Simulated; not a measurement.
# Ce8As6, a composed functional: a self-consistent calculation at fixed positions

Program: an electronic-structure code (development build), plane waves with its own PAW datasets. The cell is a known structure type with other elements put in, then strained and with its atoms displaced. It was generated, and needn't be a real material.

## Input

Lengths are in Å, energies in eV and positions fractional. Keys for the starting density, mixing and convergence are left out.

```yaml
crystal:
  lattice:
    - [-4.502656, 4.479296, 4.477338]
    - [4.531564, -4.489281, 4.516232]
    - [4.514535, 4.50116, -4.487324]
  atoms:
    - { symbol: Ce, position: [0.150755, 0.139824, 0.152755] }
    - { symbol: Ce, position: [0.873697, 0.510532, 0.000899] }
    - { symbol: Ce, position: [0.502136, 0.016179, 0.356178] }
    - { symbol: Ce, position: [0.002239, 0.871093, 0.494076] }
    - { symbol: Ce, position: [0.401656, 0.518691, 0.002521] }
    - { symbol: Ce, position: [0.642664, 0.63967, 0.646211] }
    - { symbol: Ce, position: [0.001866, 0.363605, 0.490022] }
    - { symbol: Ce, position: [0.499812, 0.008214, 0.878526] }
    - { symbol: As, position: [0.260194, 0.631828, 0.374693] }
    - { symbol: As, position: [0.373172, 0.234515, 0.615203] }
    - { symbol: As, position: [0.744787, 0.876436, 0.146366] }
    - { symbol: As, position: [0.130988, 0.763004, 0.888722] }
    - { symbol: As, position: [0.612265, 0.362429, 0.243119] }
    - { symbol: As, position: [0.885762, 0.1169, 0.752163] }
kpoints:
  mp_grid: { grid: [3, 3, 3], shift: [0.5, 0.0, 0.5] }
magnetization:
  spin_polarized: false
scf:
  occupations: { method: fermi_dirac, width: 0.0134 }
  lower_state_search: "off"
hamiltonian:
  pseudopotentials: { kind: paw }
  xc:
    exchange: { pbe: { weight: 1.0, kappa: 0.73, mu: 0.1281 } }
    correlation: pbe
basis:
  ecutwfc: 420
```

## Result

- Free energy: -80693.5200 eV per cell, -5763.8229 eV per atom (its zero depends on the PAW datasets)
- Energy extrapolated to zero smearing: -80693.4994 eV per cell
- Valence electrons: 186
- k-points at the start of the run: 14
- Spin: not polarised

Electrons near each atom are the smooth valence density's integral over a sphere (radii in Å: Ce 1.40, As 1.40). The spheres may overlap, only waves up to 11 Å⁻¹ are summed, and the values aren't ionic charges.

| Atom | Electrons |
|---|---|
| Ce 1 | 9.36 |
| Ce 2 | 9.34 |
| Ce 3 | 9.38 |
| Ce 4 | 9.38 |
| Ce 5 | 9.38 |
| Ce 6 | 9.33 |
| Ce 7 | 9.33 |
| Ce 8 | 9.35 |
| As 9 | 14.10 |
| As 10 | 14.20 |
| As 11 | 14.27 |
| As 12 | 14.17 |
| As 13 | 14.20 |
| As 14 | 14.08 |

Long-wave Fourier components of the smooth valence density, as its integral over the cell times exp(-iG·r), in electrons:

| h k l | d, Å | Re | Im |
|---|---|---|---|
| 0 1 0 | 6.398 | 4.59 | 0.08 |
| 0 0 1 | 6.382 | 0.33 | -5.01 |
| 1 -1 0 | 6.365 | 2.19 | -3.44 |
| 0 1 -1 | 6.362 | -0.41 | 3.34 |
| 1 0 -1 | 6.357 | -1.76 | -1.53 |
| 1 0 0 | 6.348 | -3.17 | -1.08 |
| 1 -1 -1 | 4.523 | -2.58 | -3.38 |
| 1 1 -1 | 4.497 | -1.75 | -2.76 |
| 1 -1 1 | 4.490 | -1.19 | -0.66 |
| 0 1 1 | 3.695 | 6.42 | 21.0 |
| 1 -2 0 | 3.691 | 11.8 | 17.0 |
| 0 2 -1 | 3.683 | -9.43 | 16.0 |
| 1 0 -2 | 3.682 | -9.93 | -24.9 |
| 1 1 0 | 3.681 | 9.50 | 18.4 |

This state isn't known to be the ground state.
